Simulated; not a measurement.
# Sr2Ir4, PBE with spin-orbit coupling: a self-consistent calculation at fixed positions

Program: an electronic-structure code (development build), plane waves with its own PAW datasets. The cell is strained, with displaced atoms. It was generated, and needn't be a real material.

## Input

Lengths are in Å, energies in eV and positions fractional. Keys for the starting density, mixing and convergence are left out.

```yaml
crystal:
  lattice:
    - [-0.120785, 3.991125, 3.94425]
    - [3.822626, -0.156899, 3.980364]
    - [3.675726, 3.880339, -0.009999]
  atoms:
    - { symbol: Sr, position: [0.005834, 0.998619, 0.989842] }
    - { symbol: Sr, position: [0.24741, 0.263205, 0.230138] }
    - { symbol: Ir, position: [0.638524, 0.617591, 0.620299] }
    - { symbol: Ir, position: [0.136606, 0.623617, 0.637327] }
    - { symbol: Ir, position: [0.617517, 0.627769, 0.121473] }
    - { symbol: Ir, position: [0.63287, 0.127826, 0.624839] }
kpoints:
  mp_grid: { grid: [4, 4, 4], shift: [0.0, 0.5, 0.0] }
magnetization:
  noncollinear: true
  spin_orbit: true
scf:
  occupations: { method: fermi_dirac }
hamiltonian:
  pseudopotentials: { kind: paw_fr }
  xc: pbe
basis:
  ecutwfc: 420
```

## Result

- Free energy: -54959.7627 eV per cell, -9159.9604 eV per atom (its zero depends on the PAW datasets)
- Energy extrapolated to zero smearing: -54959.6571 eV per cell
- Valence electrons: 88
- k-points at the start of the run: 32
- Spin: spinor wavefunctions, with every site's spin moment under 0.01 μB

Electrons near each atom are the smooth valence density's integral over a sphere (radii in Å: Sr 1.40, Ir 1.40). The spheres may overlap, only waves up to 11 Å⁻¹ are summed, and the values aren't ionic charges.

| Atom | Electrons |
|---|---|
| Sr 1 | 8.19 |
| Sr 2 | 8.19 |
| Ir 3 | 15.90 |
| Ir 4 | 15.88 |
| Ir 5 | 15.89 |
| Ir 6 | 15.86 |

Long-wave Fourier components of the smooth valence density, as its integral over the cell times exp(-iG·r), in electrons:

| h k l | d, Å | Re | Im |
|---|---|---|---|
| 0 1 0 | 4.665 | -13.2 | 11.6 |
| 1 0 0 | 4.610 | -11.8 | 11.9 |
| 0 0 1 | 4.435 | -10.4 | 13.0 |
| 1 1 1 | 4.422 | -13.5 | -10.1 |
| 1 0 1 | 4.007 | -0.23 | -0.84 |
| 1 1 0 | 3.967 | 1.53 | 0.26 |
| 0 1 1 | 3.803 | 0.22 | 0.25 |
| 1 -1 0 | 2.858 | 8.40 | 0.69 |
| 0 1 -1 | 2.835 | 8.32 | 0.39 |
| 2 1 1 | 2.803 | 8.46 | 3.01 |
| 1 2 1 | 2.754 | 8.04 | -0.38 |
| 1 0 -1 | 2.737 | 7.91 | -2.58 |
| 1 1 2 | 2.669 | 7.46 | -2.18 |
| 1 -1 1 | 2.459 | 15.4 | -14.5 |

This state isn't known to be the ground state.
